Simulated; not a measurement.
# Cu2As2, PBE +U: a self-consistent calculation at fixed positions

Program: an electronic-structure code (development build), plane waves with its own PAW datasets. The cell is a known structure type with other elements put in, at an estimated volume. It was generated, and needn't be a real material.

## Input

Lengths are in Å, energies in eV and positions fractional. Keys for the starting density, mixing and convergence are left out.

```yaml
crystal:
  lattice:
    - [2.66814874, 2.66814874, 0.0]
    - [-2.66814874, 2.66814874, 0.0]
    - [0.0, 0.0, 5.33629747]
  atoms:
    - { symbol: Cu, position: [0.0, 0.0, 0.0], spin: 2.0 }
    - { symbol: Cu, position: [0.5, 0.5, 0.5], spin: 2.0 }
    - { symbol: As, position: [0.5, 0.0, 0.25] }
    - { symbol: As, position: [0.0, 0.5, 0.75] }
kpoints:
  mp_grid: { grid: [5, 5, 4], shift: [0.0, 0.0, 0.0] }
magnetization:
  spin_polarized: true
scf:
  occupations: { method: fermi_dirac, width: 0.044 }
hamiltonian:
  pseudopotentials: { kind: paw }
  xc: pbe
  hubbard:
    projectors: all-electron-ortho-atomic
    sites: [{ species: Cu, l: d, u_eff: 3.07 }]
basis:
  ecutwfc: 420
```

## Result

- Free energy: -22960.3802 eV per cell, -5740.0951 eV per atom (its zero depends on the PAW datasets)
- Energy extrapolated to zero smearing: -22960.3714 eV per cell
- Valence electrons: 68
- k-points at the start of the run: 18
- Spin: collinear, with every site's spin moment under 0.01 μB

Electrons near each atom are the smooth valence density's integral over a sphere (radii in Å: Cu 1.40, As 1.40). The spheres may overlap, only waves up to 11 Å⁻¹ are summed, and the values aren't ionic charges.

| Atom | Electrons |
|---|---|
| Cu 1 | 18.94 |
| Cu 2 | 18.94 |
| As 3 | 14.10 |
| As 4 | 14.10 |

Long-wave Fourier components of the smooth valence density, as its integral over the cell times exp(-iG·r), in electrons:

| h k l | d, Å | Re | Im |
|---|---|---|---|
| 0 1 1 | 3.081 | 29.4 | -20.3 |
| 0 1 -1 | 3.081 | 29.4 | 20.3 |
| 1 0 1 | 3.081 | 29.4 | 20.3 |
| 1 0 -1 | 3.081 | 29.4 | -20.3 |
| 1 1 0 | 2.668 | 9.01 | 0.00 |
| 1 -1 0 | 2.668 | 9.01 | 0.00 |
| 0 0 2 | 2.668 | 9.03 | 0.00 |
| 0 2 0 | 1.887 | 35.1 | 0.00 |
| 2 0 0 | 1.887 | 35.1 | 0.00 |
| 1 1 2 | 1.887 | 35.1 | 0.00 |
| 1 1 -2 | 1.887 | 35.1 | 0.00 |
| 1 -1 2 | 1.887 | 35.1 | 0.00 |
| 1 -1 -2 | 1.887 | 35.1 | 0.00 |
| 1 2 1 | 1.609 | 18.5 | 11.1 |

This state isn't known to be the ground state.
